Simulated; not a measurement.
# NdP2, PBE: a self-consistent calculation at fixed positions

Program: an electronic-structure code (development build), plane waves with its own PAW datasets. The cell is a known structure type with other elements put in, then strained and with its atoms displaced. It was generated, and needn't be a real material.

## Input

Lengths are in Å, energies in eV and positions fractional. Keys for the starting density, mixing and convergence are left out.

```yaml
crystal:
  lattice:
    - [-0.012156, 3.192612, 3.240213]
    - [3.333878, -0.10823, 3.336287]
    - [3.200931, 3.155739, 0.024716]
  atoms:
    - { symbol: Nd, position: [0.018943, 0.042364, 0.056051] }
    - { symbol: P, position: [0.245242, 0.258327, 0.24371] }
    - { symbol: P, position: [0.809652, 0.761756, 0.733396] }
kpoints:
  mp_grid: { grid: [5, 5, 5], shift: [0.5, 0.5, 0.0] }
magnetization:
  spin_polarized: false
scf:
  occupations: { method: fermi_dirac }
  lower_state_search: "off"
hamiltonian:
  pseudopotentials: { kind: paw }
  xc: pbe
basis:
  ecutwfc: 420
```

## Result

- Free energy: -8841.8725 eV per cell, -2947.2908 eV per atom (its zero depends on the PAW datasets)
- Energy extrapolated to zero smearing: -8841.7077 eV per cell
- Valence electrons: 24
- k-points at the start of the run: 63
- Spin: not polarised

Electrons near each atom are the smooth valence density's integral over a sphere (radii in Å: Nd 1.40, P 1.39). The spheres may overlap, only waves up to 11 Å⁻¹ are summed, and the values aren't ionic charges.

| Atom | Electrons |
|---|---|
| Nd 1 | 11.84 |
| P 2 | 4.51 |
| P 3 | 4.40 |

Long-wave Fourier components of the smooth valence density, as its integral over the cell times exp(-iG·r), in electrons:

| h k l | d, Å | Re | Im |
|---|---|---|---|
| 0 1 0 | 3.893 | 8.37 | -2.30 |
| 1 0 0 | 3.744 | 9.27 | -1.16 |
| 1 1 1 | 3.724 | 5.09 | -5.48 |
| 0 0 1 | 3.688 | 7.46 | -2.91 |
| 1 1 0 | 3.274 | 2.70 | -1.81 |
| 0 1 1 | 3.269 | 1.65 | -4.38 |
| 1 0 1 | 3.225 | 2.29 | -2.93 |
| 1 2 1 | 2.356 | 3.96 | -4.07 |
| 1 -1 0 | 2.348 | 6.12 | 0.48 |
| 0 1 -1 | 2.322 | 5.89 | 0.14 |
| 2 1 1 | 2.274 | 3.93 | -3.58 |
| 1 0 -1 | 2.273 | 5.39 | 0.64 |
| 1 1 2 | 2.247 | 3.12 | -3.63 |
| 0 2 1 | 2.018 | 1.94 | -2.49 |

This state isn't known to be the ground state.
